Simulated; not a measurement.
# LiCl6NdCs2, PBE +U: a self-consistent calculation at fixed positions

Program: an electronic-structure code (development build), plane waves with its own PAW datasets. The cell is a known structure type with other elements put in, at an estimated volume. It was generated, and needn't be a real material.

## Input

Lengths are in Å, energies in eV and positions fractional. Keys for the starting density, mixing and convergence are left out.

```yaml
crystal:
  lattice:
    - [0.0, 5.44700633, 5.44700633]
    - [5.44700633, 0.0, 5.44700633]
    - [5.44700633, 5.44700633, 0.0]
  atoms:
    - { symbol: Li, position: [0.5, 0.5, 0.5] }
    - { symbol: Cl, position: [0.7554, 0.2446, 0.2446] }
    - { symbol: Cl, position: [0.2446, 0.7554, 0.2446] }
    - { symbol: Cl, position: [0.2446, 0.7554, 0.7554] }
    - { symbol: Cl, position: [0.7554, 0.2446, 0.7554] }
    - { symbol: Cl, position: [0.2446, 0.2446, 0.7554] }
    - { symbol: Cl, position: [0.7554, 0.7554, 0.2446] }
    - { symbol: Nd, position: [0.0, 0.0, 0.0] }
    - { symbol: Cs, position: [0.25, 0.25, 0.25] }
    - { symbol: Cs, position: [0.75, 0.75, 0.75] }
kpoints:
  mp_grid: { grid: [3, 3, 3], shift: [0.0, 0.0, 0.0] }
magnetization:
  spin_polarized: true
scf:
  occupations: { method: fermi_dirac }
hamiltonian:
  pseudopotentials: { kind: paw }
  xc: pbe
  hubbard:
    projectors: all-electron-ortho-atomic
    sites: [{ species: Nd, l: f, u_eff: 5.47 }]
basis:
  ecutwfc: 420
```

## Result

- Free energy: -25374.6236 eV per cell, -2537.4624 eV per atom (its zero depends on the PAW datasets)
- Energy extrapolated to zero smearing: -25374.6236 eV per cell
- Valence electrons: 77
- k-points at the start of the run: 4
- Spin: collinear
- Total spin moment of the cell: about 3.0 μB

Electrons near each atom are the smooth valence density's integral over a sphere (radii in Å: Li 1.40, Cl 1.28, Nd 1.40, Cs 1.40). The spheres may overlap, only waves up to 11 Å⁻¹ are summed, and the values aren't ionic charges. The spin moments are the program's own, from other spheres that don't overlap.

| Atom | Electrons | Spin moment, μB |
|---|---|---|
| Li 1 | 2.31 | 0.00 |
| Cl 2 | 6.24 | -0.01 |
| Cl 3 | 6.24 | -0.01 |
| Cl 4 | 6.24 | -0.01 |
| Cl 5 | 6.24 | -0.01 |
| Cl 6 | 6.24 | -0.01 |
| Cl 7 | 6.24 | -0.01 |
| Nd 8 | 11.48 | 2.96 |
| Cs 9 | 6.68 | 0.00 |
| Cs 10 | 6.68 | 0.00 |

Eigenvalues of the Hubbard occupation matrices (spin up; spin down):

- Nd 8 4f: 0.00 0.03 0.03 0.03 1.00 1.00 1.00; 0.00 0.01 0.01 0.01 0.02 0.02 0.02

Long-wave Fourier components of the smooth valence density, as its integral over the cell times exp(-iG·r), in electrons:

| h k l | d, Å | Re | Im |
|---|---|---|---|
| 0 1 0 | 6.290 | 10.0 | 0.00 |
| 1 0 0 | 6.290 | 10.0 | 0.00 |
| 0 0 1 | 6.290 | 10.0 | 0.00 |
| 1 1 1 | 6.290 | 10.0 | 0.00 |
| 0 1 1 | 5.447 | 12.1 | 0.00 |
| 1 0 1 | 5.447 | 12.1 | 0.00 |
| 1 1 0 | 5.447 | 12.1 | 0.00 |
| 0 1 -1 | 3.852 | 9.88 | 0.00 |
| 1 0 -1 | 3.852 | 9.88 | 0.00 |
| 1 1 2 | 3.852 | 9.88 | 0.00 |
| 1 2 1 | 3.852 | 9.88 | 0.00 |
| 1 -1 0 | 3.852 | 9.88 | 0.00 |
| 2 1 1 | 3.852 | 9.88 | 0.00 |
| 0 1 2 | 3.285 | 5.10 | 0.00 |

This state isn't known to be the ground state. An open f shell has many self-consistent states, and a run often ends in a higher one.
